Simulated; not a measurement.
# Zr3SnO, a composed functional: a self-consistent calculation at fixed positions

Program: an electronic-structure code (development build), plane waves with its own PAW datasets. The cell is a known structure type with other elements put in, at an estimated volume. It was generated, and needn't be a real material.

## Input

Lengths are in Å, energies in eV and positions fractional. Keys for the starting density, mixing and convergence are left out.

```yaml
crystal:
  lattice:
    - [4.414664, 0.0, 0.0]
    - [0.0, 4.414664, 0.0]
    - [0.0, 0.0, 4.414664]
  atoms:
    - { symbol: Zr, position: [0.5, 0.0, 0.0] }
    - { symbol: Zr, position: [0.0, 0.5, 0.0] }
    - { symbol: Zr, position: [0.0, 0.0, 0.5] }
    - { symbol: Sn, position: [0.5, 0.5, 0.5] }
    - { symbol: O, position: [0.0, 0.0, 0.0] }
kpoints:
  mp_grid: { grid: [3, 3, 3], shift: [0, 0, 0] }
magnetization:
  spin_polarized: false
scf:
  occupations: { method: fermi_dirac }
hamiltonian:
  pseudopotentials: { kind: paw }
  xc:
    exchange: hjs_pbesol
    correlation: pbesol
    exx: { coeff: 0.295, omega: 0.219 }
basis:
  ecutwfc: 420
```

## Result

The hybrid ran on the mesh above. Its free energy and density were then corrected to a 4×4×4 mesh, by adding the change that a PBEsol run showed between the two meshes.

- Free energy: -18993.3304 eV per cell, -3798.6661 eV per atom (its zero depends on the PAW datasets)
- Valence electrons: 56
- k-points at the start of the run: 4
- Spin: not polarised

Electrons near each atom are the smooth valence density's integral over a sphere (radii in Å: Zr 1.40, Sn 1.40, O 0.95). The spheres may overlap, only waves up to 11 Å⁻¹ are summed, and the values aren't ionic charges.

| Atom | Electrons |
|---|---|
| Zr 1 | 10.25 |
| Zr 2 | 10.25 |
| Zr 3 | 10.25 |
| Sn 4 | 12.47 |
| O 5 | 5.87 |

Long-wave Fourier components of the smooth valence density, as its integral over the cell times exp(-iG·r), in electrons:

| h k l | d, Å | Re | Im |
|---|---|---|---|
| 0 0 1 | 4.415 | 2.92 | 0.00 |
| 0 1 0 | 4.415 | 2.92 | 0.00 |
| 1 0 0 | 4.415 | 2.92 | 0.00 |
| 0 1 1 | 3.122 | 6.77 | 0.00 |
| 0 1 -1 | 3.122 | 6.77 | 0.00 |
| 1 0 1 | 3.122 | 6.77 | 0.00 |
| 1 0 -1 | 3.122 | 6.77 | 0.00 |
| 1 1 0 | 3.122 | 6.77 | 0.00 |
| 1 -1 0 | 3.122 | 6.77 | 0.00 |
| 1 1 1 | 2.549 | -17.3 | 0.00 |
| 1 1 -1 | 2.549 | -17.3 | 0.00 |
| 1 -1 1 | 2.549 | -17.3 | 0.00 |
| 1 -1 -1 | 2.549 | -17.3 | 0.00 |
| 0 0 2 | 2.207 | 20.6 | 0.00 |

This state isn't known to be the ground state.
